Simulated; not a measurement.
# K2Tb2S4, PBE: a self-consistent calculation at fixed positions

Program: an electronic-structure code (development build), plane waves with its own PAW datasets. The cell is strained, with displaced atoms. It was generated, and needn't be a real material.

## Input

Lengths are in Å, energies in eV and positions fractional. Keys for the starting density, mixing and convergence are left out.

```yaml
crystal:
  lattice:
    - [6.211996, 3.629415, 0.124461]
    - [-2.101898, 3.683512, -0.102379]
    - [2.274845, 1.114872, 7.402353]
  atoms:
    - { symbol: K, position: [0.994344, 0.010608, 0.003567] }
    - { symbol: K, position: [0.500879, 0.484857, 0.987319] }
    - { symbol: Tb, position: [0.99527, 0.502238, 0.518586] }
    - { symbol: Tb, position: [0.514652, 0.979952, 0.499213] }
    - { symbol: S, position: [0.25324, 0.47699, 0.712139] }
    - { symbol: S, position: [0.762581, 0.016213, 0.703601] }
    - { symbol: S, position: [0.22908, 0.981103, 0.291782] }
    - { symbol: S, position: [0.740159, 0.510489, 0.297725] }
kpoints:
  mp_grid: { grid: [3, 4, 3], shift: [0.0, 0.5, 0.0] }
magnetization:
  spin_polarized: false
scf:
  occupations: { method: fermi_dirac }
  lower_state_search: "off"
hamiltonian:
  pseudopotentials: { kind: paw }
  xc: pbe
basis:
  ecutwfc: 420
```

## Result

- Free energy: -26574.8456 eV per cell, -3321.8557 eV per atom (its zero depends on the PAW datasets)
- Energy extrapolated to zero smearing: -26574.0171 eV per cell
- Valence electrons: 80
- k-points at the start of the run: 18
- Spin: not polarised

Electrons near each atom are the smooth valence density's integral over a sphere (radii in Å: K 1.40, Tb 1.40, S 1.32). The spheres may overlap, only waves up to 11 Å⁻¹ are summed, and the values aren't ionic charges.

| Atom | Electrons |
|---|---|
| K 1 | 7.85 |
| K 2 | 7.84 |
| Tb 3 | 16.75 |
| Tb 4 | 16.74 |
| S 5 | 5.30 |
| S 6 | 5.35 |
| S 7 | 5.25 |
| S 8 | 5.32 |

Long-wave Fourier components of the smooth valence density, as its integral over the cell times exp(-iG·r), in electrons:

| h k l | d, Å | Re | Im |
|---|---|---|---|
| 0 0 1 | 7.351 | -24.0 | 2.37 |
| 1 0 0 | 6.767 | 0.75 | 2.32 |
| 1 0 1 | 6.123 | -0.08 | -0.98 |
| 1 0 -1 | 4.303 | -0.09 | -2.91 |
| 0 1 0 | 4.237 | -0.10 | 0.70 |
| 1 0 2 | 3.820 | -0.49 | -2.29 |
| 0 1 -1 | 3.752 | -1.59 | -0.53 |
| 0 0 2 | 3.675 | 25.6 | -2.07 |
| 1 1 0 | 3.634 | -13.5 | -0.26 |
| 0 1 1 | 3.595 | 1.50 | -4.94 |
| 2 0 1 | 3.569 | -12.4 | 3.78 |
| 1 -1 0 | 3.550 | -13.1 | 2.26 |
| 1 -1 1 | 3.513 | 23.6 | -3.23 |
| 1 1 1 | 3.456 | 23.8 | -0.65 |

This state isn't known to be the ground state.
